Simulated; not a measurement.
# Cd2Ni6N2, a composed functional: a self-consistent calculation at fixed positions

Program: an electronic-structure code (development build), plane waves with its own PAW datasets. The cell is disordered. It was generated, and needn't be a real material.

## Input

Lengths are in Å, energies in eV and positions fractional. Keys for the starting density, mixing and convergence are left out.

```yaml
crystal:
  lattice:
    - [4.529553, -0.943406, 0.196552]
    - [0.385872, 4.845562, -0.017186]
    - [-0.150697, -0.596461, 5.316424]
  atoms:
    - { symbol: Cd, position: [0.450777, 0.333473, 0.736552] }
    - { symbol: Cd, position: [0.654152, 0.904192, 0.884764] }
    - { symbol: Ni, position: [0.880471, 0.600115, 0.546831] }
    - { symbol: Ni, position: [0.547238, 0.561017, 0.195406] }
    - { symbol: Ni, position: [0.948753, 0.36973, 0.907326] }
    - { symbol: Ni, position: [0.885904, 0.111687, 0.507826] }
    - { symbol: Ni, position: [0.024757, 0.794811, 0.170438] }
    - { symbol: Ni, position: [0.445296, 0.098272, 0.296351] }
    - { symbol: "N", position: [0.260987, 0.860781, 0.562962] }
    - { symbol: "N", position: [0.146354, 0.996978, 0.85628] }
kpoints:
  mp_grid: { grid: [4, 4, 4], shift: [0.0, 0.0, 0.5] }
magnetization:
  spin_polarized: false
scf:
  occupations: { method: fermi_dirac }
  lower_state_search: "off"
hamiltonian:
  pseudopotentials: { kind: paw }
  xc: { exchange: rpw86, correlation: lyp }
basis:
  ecutwfc: 420
```

## Result

- Free energy: -52570.0215 eV per cell, -5257.0021 eV per atom (its zero depends on the PAW datasets)
- Energy extrapolated to zero smearing: -52569.8435 eV per cell
- Valence electrons: 158
- k-points at the start of the run: 32
- Spin: not polarised

Electrons near each atom are the smooth valence density's integral over a sphere (radii in Å: Cd 1.40, Ni 1.38, N 1.02). The spheres may overlap, only waves up to 11 Å⁻¹ are summed, and the values aren't ionic charges.

| Atom | Electrons |
|---|---|
| Cd 1 | 19.28 |
| Cd 2 | 19.27 |
| Ni 3 | 17.96 |
| Ni 4 | 17.66 |
| Ni 5 | 17.93 |
| Ni 6 | 17.87 |
| Ni 7 | 17.90 |
| Ni 8 | 17.85 |
| N 9 | 4.72 |
| N 10 | 4.80 |

Long-wave Fourier components of the smooth valence density, as its integral over the cell times exp(-iG·r), in electrons:

| h k l | d, Å | Re | Im |
|---|---|---|---|
| 0 0 1 | 5.314 | 0.54 | 3.02 |
| 0 1 0 | 4.792 | 3.31 | -2.21 |
| 1 0 0 | 4.593 | 1.11 | 24.3 |
| 0 1 -1 | 3.777 | -24.1 | 14.5 |
| 1 -1 0 | 3.539 | 4.72 | -18.4 |
| 1 0 1 | 3.515 | -15.3 | 4.53 |
| 1 0 -1 | 3.436 | 1.50 | -9.39 |
| 0 1 1 | 3.374 | 14.6 | 1.88 |
| 1 1 0 | 3.130 | -7.75 | 6.86 |
| 1 -1 1 | 3.093 | -18.2 | 9.36 |
| 1 -1 -1 | 2.817 | 19.2 | 15.9 |
| 1 1 -1 | 2.768 | -5.87 | 7.31 |
| 0 0 2 | 2.657 | -8.18 | 2.51 |
| 1 1 1 | 2.631 | -4.66 | -14.7 |

This state isn't known to be the ground state.
